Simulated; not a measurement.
# CoO2Mn2, PBE: a self-consistent calculation at fixed positions

Program: an electronic-structure code (development build), plane waves with its own PAW datasets. The cell is a known structure type with other elements put in, at an estimated volume. It was generated, and needn't be a real material.

## Input

Lengths are in Å, energies in eV and positions fractional. Keys for the starting density, mixing and convergence are left out.

```yaml
crystal:
  lattice:
    - [0.0, 2.76161762, 0.0]
    - [4.18206924, 0.0, 0.0]
    - [2.09103462, 1.38080881, -4.54343508]
  atoms:
    - { symbol: Co, position: [0.0, 0.0, 0.0], spin: 3, spin_axis: [0.3273, 0.6222, -0.71116] }
    - { symbol: O, position: [0.3627, 0.8627, 0.2746] }
    - { symbol: O, position: [0.6373, 0.1373, 0.7254] }
    - { symbol: Mn, position: [0.35758, 0.35758, 0.28484], spin: 4.5, spin_axis: [-0.40629, 0.23579, 0.8828] }
    - { symbol: Mn, position: [0.64242, 0.64242, 0.71516], spin: 4.5, spin_axis: [0.3273, 0.6222, -0.71116] }
kpoints:
  mp_grid: { grid: [7, 5, 4], shift: [0.5, 0.5, 0.5] }
magnetization:
  noncollinear: true
  spin_orbit: false
scf:
  occupations: { method: fermi_dirac, width: 0.0534 }
hamiltonian:
  pseudopotentials: { kind: paw }
  xc: pbe
basis:
  ecutwfc: 420
```

## Result

- Free energy: -14056.9497 eV per cell, -2811.3899 eV per atom (its zero depends on the PAW datasets)
- Energy extrapolated to zero smearing: -14056.9410 eV per cell
- Valence electrons: 59
- k-points at the start of the run: 70
- Spin: spinor wavefunctions
- Total spin moment of the cell: about (0.0, 0.0, 0.0) μB

Electrons near each atom are the smooth valence density's integral over a sphere (radii in Å: Co 1.39, O 0.95, Mn 1.40). The spheres may overlap, only waves up to 11 Å⁻¹ are summed, and the values aren't ionic charges. The spin moments are the program's own, under a smooth weight round each atom that overlaps its neighbours', so an atom can show some of a neighbour's spin and they needn't add up to the total.

| Atom | Electrons | Spin moment (x, y, z), μB |
|---|---|---|
| Co 1 | 17.95 | 0.00, 0.00, 0.00 |
| O 2 | 5.75 | -0.04, -0.02, 0.09 |
| O 3 | 5.75 | 0.04, 0.02, -0.09 |
| Mn 4 | 14.38 | -1.37, -0.63, 2.97 |
| Mn 5 | 14.38 | 1.36, 0.64, -2.97 |

Long-wave Fourier components of the smooth valence density, as its integral over the cell times exp(-iG·r), in electrons:

| h k l | d, Å | Re | Im |
|---|---|---|---|
| 0 0 1 | 4.543 | 7.79 | 0.00 |
| 0 1 0 | 3.799 | 5.57 | 0.00 |
| 0 1 1 | 3.799 | 5.57 | 0.00 |
| 1 0 0 | 2.642 | -5.28 | 0.00 |
| 1 0 1 | 2.642 | -5.28 | 0.00 |
| 0 1 2 | 2.453 | 21.0 | 0.00 |
| 0 1 -1 | 2.453 | 21.0 | 0.00 |
| 1 1 1 | 2.304 | 20.7 | 0.00 |
| 1 -1 0 | 2.304 | 20.7 | 0.00 |
| 0 0 2 | 2.272 | -11.5 | 0.00 |
| 0 2 1 | 2.091 | 32.2 | 0.00 |
| 1 1 0 | 2.055 | 7.47 | 0.00 |
| 1 1 2 | 2.055 | 7.47 | 0.00 |
| 1 -1 1 | 2.055 | 7.47 | 0.00 |

This state isn't known to be the ground state.
